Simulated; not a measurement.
# BrSmBi2O4, PBE: a self-consistent calculation at fixed positions

Program: an electronic-structure code (development build), plane waves with its own PAW datasets. The cell is strained, with displaced atoms. It was generated, and needn't be a real material.

## Input

Lengths are in Å, energies in eV and positions fractional. Keys for the starting density, mixing and convergence are left out.

```yaml
crystal:
  lattice:
    - [3.902756, -0.001077, 0.001225]
    - [-0.001077, 3.894951, -0.00298]
    - [0.002882, -0.00701, 9.160873]
  atoms:
    - { symbol: Br, position: [0.002628, 0.99205, 0.496652] }
    - { symbol: Sm, position: [0.990355, 0.997143, 0.998116] }
    - { symbol: Bi, position: [0.503602, 0.498825, 0.729898] }
    - { symbol: Bi, position: [0.500344, 0.499453, 0.271202] }
    - { symbol: O, position: [0.502246, 0.988517, 0.840251] }
    - { symbol: O, position: [0.000861, 0.502522, 0.840016] }
    - { symbol: O, position: [0.489078, 0.004126, 0.160531] }
    - { symbol: O, position: [0.000972, 0.502998, 0.159779] }
kpoints:
  mp_grid: { grid: [5, 5, 2], shift: [0.5, 0.0, 0.0] }
magnetization:
  spin_polarized: false
scf:
  occupations: { method: fermi_dirac }
  lower_state_search: "off"
hamiltonian:
  pseudopotentials: { kind: paw }
  xc: pbe
basis:
  ecutwfc: 420
```

## Result

- Free energy: -38090.9960 eV per cell, -4761.3745 eV per atom (its zero depends on the PAW datasets)
- Energy extrapolated to zero smearing: -38090.6403 eV per cell
- Valence electrons: 77
- k-points at the start of the run: 26
- Spin: not polarised

Electrons near each atom are the smooth valence density's integral over a sphere (radii in Å: Br 1.40, Sm 1.40, Bi 1.40, O 0.95). The spheres may overlap, only waves up to 11 Å⁻¹ are summed, and the values aren't ionic charges.

| Atom | Electrons |
|---|---|
| Br 1 | 6.07 |
| Sm 2 | 13.70 |
| Bi 3 | 12.80 |
| Bi 4 | 12.79 |
| O 5 | 5.71 |
| O 6 | 5.71 |
| O 7 | 5.70 |
| O 8 | 5.70 |

Long-wave Fourier components of the smooth valence density, as its integral over the cell times exp(-iG·r), in electrons:

| h k l | d, Å | Re | Im |
|---|---|---|---|
| 0 0 1 | 9.161 | 17.2 | 0.03 |
| 0 0 2 | 4.580 | -13.6 | 0.64 |
| 1 0 0 | 3.903 | -4.61 | 0.48 |
| 0 1 0 | 3.895 | -4.62 | 0.71 |
| 1 0 1 | 3.591 | 8.29 | 0.52 |
| 1 0 -1 | 3.590 | 9.38 | 0.43 |
| 0 1 -1 | 3.586 | 9.16 | 0.22 |
| 0 1 1 | 3.582 | 8.45 | 0.23 |
| 0 0 3 | 3.054 | -6.20 | 0.11 |
| 1 0 2 | 2.972 | 26.1 | 0.60 |
| 1 0 -2 | 2.970 | 26.7 | 0.23 |
| 0 1 -2 | 2.970 | 26.8 | 0.00 |
| 0 1 2 | 2.965 | 25.9 | 0.46 |
| 1 -1 0 | 2.758 | 7.56 | -0.21 |

This state isn't known to be the ground state.
